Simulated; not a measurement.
# PbAg2Hg4, r2SCAN: a self-consistent calculation at fixed positions

Program: an electronic-structure code (development build), plane waves with its own PAW datasets. The cell is a slab in vacuum. It was generated, and needn't be a real material.

## Input

Lengths are in Å, energies in eV and positions fractional. Keys for the starting density, mixing and convergence are left out.

```yaml
crystal:
  lattice:
    - [7.947394, 0.0, 0.0]
    - [0.10965, -5.75238, 0.0]
    - [0.0, 0.0, 19.24108157]
  atoms:
    - { symbol: Pb, position: [0.39723, 0.977397, 0.54315158] }
    - { symbol: Ag, position: [0.64032, 0.514345, 0.44612282] }
    - { symbol: Ag, position: [0.887224, 0.002498, 0.54308711] }
    - { symbol: Hg, position: [0.621748, 0.247477, 0.55823689] }
    - { symbol: Hg, position: [0.89258, 0.724852, 0.44639] }
    - { symbol: Hg, position: [0.360884, 0.702462, 0.44176311] }
    - { symbol: Hg, position: [0.1302, 0.285084, 0.54105943] }
kpoints:
  mp_grid: { grid: [3, 3, 1], shift: [0.5, 0.0, 0.0] }
magnetization:
  spin_polarized: false
scf:
  occupations: { method: gaussian, width: 0.0552 }
  lower_state_search: "off"
hamiltonian:
  pseudopotentials: { kind: paw }
  xc: r2scan
efield:
  axis: 3
  dipole_correction: true
basis:
  ecutwfc: 500
```

## Result

- Free energy: -82432.5087 eV per cell, -11776.0727 eV per atom (its zero depends on the PAW datasets)
- Energy extrapolated to zero smearing: -82432.5024 eV per cell
- Valence electrons: 132
- k-points at the start of the run: 5
- Spin: not polarised

Electrons near each atom are the smooth valence density's integral over a sphere (radii in Å: Pb 1.40, Ag 1.40, Hg 1.40). The spheres may overlap, only waves up to 11 Å⁻¹ are summed, and the values aren't ionic charges.

| Atom | Electrons |
|---|---|
| Pb 1 | 12.27 |
| Ag 2 | 18.30 |
| Ag 3 | 18.23 |
| Hg 4 | 18.82 |
| Hg 5 | 18.75 |
| Hg 6 | 18.72 |
| Hg 7 | 18.62 |

Long-wave Fourier components of the smooth valence density, as its integral over the cell times exp(-iG·r), in electrons:

| h k l | d, Å | Re | Im |
|---|---|---|---|
| 0 0 1 | 19.241 | -124 | 0.96 |
| 0 0 2 | 9.620 | 100 | -2.19 |
| 1 0 0 | 7.946 | -5.97 | 14.4 |
| 1 0 1 | 7.344 | 5.96 | -10.7 |
| 1 0 -1 | 7.344 | 3.84 | -15.9 |
| 0 0 3 | 6.414 | -67.6 | 3.84 |
| 1 0 2 | 6.127 | -4.20 | 5.07 |
| 1 0 -2 | 6.127 | 0.18 | 15.2 |
| 0 1 0 | 5.752 | 0.04 | 2.26 |
| 0 1 1 | 5.511 | 21.5 | 13.0 |
| 0 1 -1 | 5.511 | -22.5 | -16.6 |
| 1 0 3 | 4.991 | 1.57 | 1.55 |
| 1 0 -3 | 4.991 | -5.21 | -12.8 |
| 0 1 2 | 4.937 | -38.3 | -26.8 |

This state isn't known to be the ground state.
